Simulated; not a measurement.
# O4Na10S2Ni2, a composed functional: a self-consistent calculation at fixed positions

Program: an electronic-structure code (development build), plane waves with its own PAW datasets. The cell is disordered. It was generated, and needn't be a real material.

## Input

Lengths are in Å, energies in eV and positions fractional. Keys for the starting density, mixing and convergence are left out.

```yaml
crystal:
  lattice:
    - [7.030145, -0.016501, -1.227879]
    - [1.306413, 7.091925, 0.361959]
    - [1.433028, 1.585922, 6.789475]
  atoms:
    - { symbol: O, position: [0.432787, 0.762284, 0.194765] }
    - { symbol: O, position: [0.554963, 0.190732, 0.538663] }
    - { symbol: O, position: [0.778493, 0.271723, 0.459935] }
    - { symbol: O, position: [0.746382, 0.843999, 0.443794] }
    - { symbol: Na, position: [0.738399, 0.710376, 0.801702] }
    - { symbol: Na, position: [0.24829, 0.938696, 0.887684] }
    - { symbol: Na, position: [0.279001, 0.373325, 0.781165] }
    - { symbol: Na, position: [0.547478, 0.446074, 0.143232] }
    - { symbol: Na, position: [0.912584, 0.286051, 0.974106] }
    - { symbol: Na, position: [0.412753, 0.829798, 0.508441] }
    - { symbol: Na, position: [0.121393, 0.202113, 0.480898] }
    - { symbol: Na, position: [0.048214, 0.897802, 0.275132] }
    - { symbol: S, position: [0.351648, 0.150717, 0.196662] }
    - { symbol: S, position: [0.072173, 0.789864, 0.662782] }
    - { symbol: Na, position: [0.616659, 0.048278, 0.963612] }
    - { symbol: Na, position: [0.119565, 0.555085, 0.10503] }
    - { symbol: Ni, position: [0.888426, 0.562306, 0.422624] }
    - { symbol: Ni, position: [0.630869, 0.437444, 0.642252] }
kpoints:
  mp_grid: { grid: [3, 3, 3], shift: [0.0, 0.5, 0.5] }
magnetization:
  spin_polarized: false
scf:
  occupations: { method: gaussian, width: 0.0595 }
  lower_state_search: "off"
hamiltonian:
  pseudopotentials: { kind: paw }
  xc:
    exchange: { pbe: { weight: 1.0, kappa: 0.714, mu: 0.2612 } }
    correlation: pbe
basis:
  ecutwfc: 420
```

## Result

- Free energy: -30703.8627 eV per cell, -1705.7702 eV per atom (its zero depends on the PAW datasets)
- Energy extrapolated to zero smearing: -30703.8383 eV per cell
- Valence electrons: 162
- k-points at the start of the run: 14
- Spin: not polarised

Electrons near each atom are the smooth valence density's integral over a sphere (radii in Å: O 0.95, Na 1.40, S 1.32, Ni 1.38). The spheres may overlap, only waves up to 11 Å⁻¹ are summed, and the values aren't ionic charges.

| Atom | Electrons |
|---|---|
| O 1 | 5.40 |
| O 2 | 5.32 |
| O 3 | 5.38 |
| O 4 | 5.38 |
| Na 5 | 8.36 |
| Na 6 | 8.37 |
| Na 7 | 8.31 |
| Na 8 | 8.32 |
| Na 9 | 8.29 |
| Na 10 | 8.42 |
| Na 11 | 8.37 |
| Na 12 | 8.35 |
| S 13 | 5.22 |
| S 14 | 5.24 |
| Na 15 | 8.29 |
| Na 16 | 8.31 |
| Ni 17 | 17.23 |
| Ni 18 | 17.25 |

Long-wave Fourier components of the smooth valence density, as its integral over the cell times exp(-iG·r), in electrons:

| h k l | d, Å | Re | Im |
|---|---|---|---|
| 1 0 0 | 7.035 | -3.19 | 13.8 |
| 0 1 0 | 6.786 | -18.7 | -0.42 |
| 0 0 1 | 6.782 | -20.7 | 1.40 |
| 0 1 1 | 5.741 | 18.9 | -7.89 |
| 1 1 0 | 5.345 | -1.92 | -15.5 |
| 1 0 -1 | 4.927 | 1.85 | -5.90 |
| 1 0 1 | 4.839 | -10.9 | -31.3 |
| 1 1 1 | 4.746 | 4.42 | 15.9 |
| 1 -1 0 | 4.525 | -5.99 | -28.7 |
| 0 1 -1 | 4.204 | 1.81 | 0.90 |
| 1 -1 -1 | 4.200 | -9.37 | 10.7 |
| 1 1 -1 | 3.804 | 1.64 | 9.46 |
| 2 0 0 | 3.517 | -0.96 | -12.7 |
| 0 2 1 | 3.485 | -2.04 | -6.17 |

This state isn't known to be the ground state.
